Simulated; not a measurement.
# OPa, ωPBEh: a self-consistent calculation at fixed positions

Program: an electronic-structure code (development build), plane waves with its own PAW datasets. The cell matches entry 1537781 of the Crystallography Open Database, at 1.017 times its volume per atom.

## Input

Lengths are in Å, energies in eV and positions fractional. Keys for the starting density, mixing and convergence are left out.

```yaml
crystal:
  lattice:
    - [0.0, 2.475037, 2.475037]
    - [2.475037, 0.0, 2.475037]
    - [2.475037, 2.475037, 0.0]
  atoms:
    - { symbol: O, position: [0.5, 0.5, 0.5] }
    - { symbol: Pa, position: [0.0, 0.0, 0.0] }
kpoints:
  mp_grid: { grid: [4, 4, 4], shift: [0, 0, 0] }
magnetization:
  spin_polarized: false
scf:
  occupations: { method: fermi_dirac }
hamiltonian:
  pseudopotentials: { kind: paw }
  xc: wpbeh
basis:
  ecutwfc: 420
```

## Result

The hybrid ran on the mesh above. Its free energy and density were then corrected to a 6×6×6 mesh, by adding the change that a PBE run showed between the two meshes.

- Free energy: -14203.6921 eV per cell, -7101.8461 eV per atom (its zero depends on the PAW datasets)
- Valence electrons: 19
- k-points at the start of the run: 8
- Spin: not polarised

Electrons near each atom are the smooth valence density's integral over a sphere (radii in Å: O 0.95, Pa 1.40). The spheres may overlap, only waves up to 11 Å⁻¹ are summed, and the values aren't ionic charges.

| Atom | Electrons |
|---|---|
| O 1 | 5.74 |
| Pa 2 | 9.81 |

Long-wave Fourier components of the smooth valence density, as its integral over the cell times exp(-iG·r), in electrons:

| h k l | d, Å | Re | Im |
|---|---|---|---|
| 0 0 1 | 2.858 | -0.05 | 0.00 |
| 0 1 0 | 2.858 | -0.05 | 0.00 |
| 1 0 0 | 2.858 | -0.05 | 0.00 |
| 1 1 1 | 2.858 | -0.05 | 0.00 |
| 0 1 1 | 2.475 | 6.82 | 0.00 |
| 1 0 1 | 2.475 | 6.82 | 0.00 |
| 1 1 0 | 2.475 | 6.82 | 0.00 |
| 0 1 -1 | 1.750 | 3.33 | 0.00 |
| 1 0 -1 | 1.750 | 3.33 | 0.00 |
| 1 1 2 | 1.750 | 3.33 | 0.00 |
| 1 2 1 | 1.750 | 3.33 | 0.00 |
| 1 -1 0 | 1.750 | 3.33 | 0.00 |
| 2 1 1 | 1.750 | 3.33 | 0.00 |
| 0 1 2 | 1.492 | -1.59 | 0.00 |

This state isn't known to be the ground state.
